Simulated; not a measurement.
# Tl4Se4, PBE: a self-consistent calculation at fixed positions

Program: an electronic-structure code (development build), plane waves with its own PAW datasets. The cell is a known structure type with other elements put in, then strained and with its atoms displaced. It was generated, and needn't be a real material.

## Input

Lengths are in Å, energies in eV and positions fractional. Keys for the starting density, mixing and convergence are left out.

```yaml
crystal:
  lattice:
    - [-3.995764, 3.912584, 3.54947]
    - [3.9114, -3.962575, 3.510111]
    - [3.845349, 3.812159, -3.606709]
  atoms:
    - { symbol: Tl, position: [0.749138, 0.250171, 0.498524] }
    - { symbol: Tl, position: [0.244787, 0.750715, 0.499098] }
    - { symbol: Tl, position: [0.238061, 0.241881, 0.003572] }
    - { symbol: Tl, position: [0.747679, 0.750419, 0.01001] }
    - { symbol: Se, position: [0.680669, 0.178195, 0.857748] }
    - { symbol: Se, position: [0.189268, 0.329473, 0.501153] }
    - { symbol: Se, position: [0.319112, 0.820449, 0.152314] }
    - { symbol: Se, position: [0.816096, 0.674545, 0.499983] }
kpoints:
  mp_grid: { grid: [4, 4, 4], shift: [0.5, 0.0, 0.0] }
magnetization:
  spin_polarized: false
scf:
  occupations: { method: fermi_dirac }
  lower_state_search: "off"
hamiltonian:
  pseudopotentials: { kind: paw }
  xc: pbe
basis:
  ecutwfc: 420
```

## Result

- Free energy: -67654.4516 eV per cell, -8456.8065 eV per atom (its zero depends on the PAW datasets)
- Energy extrapolated to zero smearing: -67654.4432 eV per cell
- Valence electrons: 116
- k-points at the start of the run: 32
- Spin: not polarised

Electrons near each atom are the smooth valence density's integral over a sphere (radii in Å: Tl 1.40, Se 1.40). The spheres may overlap, only waves up to 11 Å⁻¹ are summed, and the values aren't ionic charges.

| Atom | Electrons |
|---|---|
| Tl 1 | 11.38 |
| Tl 2 | 11.41 |
| Tl 3 | 11.17 |
| Tl 4 | 11.17 |
| Se 5 | 15.00 |
| Se 6 | 14.95 |
| Se 7 | 15.03 |
| Se 8 | 14.97 |

Long-wave Fourier components of the smooth valence density, as its integral over the cell times exp(-iG·r), in electrons:

| h k l | d, Å | Re | Im |
|---|---|---|---|
| 1 -1 0 | 5.580 | -10.3 | 0.00 |
| 0 0 1 | 5.366 | -11.1 | -1.46 |
| 1 0 -1 | 5.284 | 2.10 | 0.60 |
| 0 1 -1 | 5.249 | 0.26 | -0.57 |
| 1 0 0 | 5.170 | -0.04 | -0.16 |
| 0 1 0 | 5.155 | -0.41 | 0.22 |
| 1 -1 -1 | 3.875 | 3.96 | 0.93 |
| 1 -1 1 | 3.860 | 3.32 | 0.77 |
| 1 1 -1 | 3.529 | 16.1 | -1.67 |
| 2 -1 -1 | 3.169 | -31.9 | 0.11 |
| 1 -2 1 | 3.146 | 32.4 | -0.28 |
| 2 -1 0 | 3.140 | 30.8 | -0.47 |
| 1 -2 0 | 3.130 | -31.8 | -0.11 |
| 1 0 -2 | 3.106 | 30.9 | 1.30 |

This state isn't known to be the ground state.
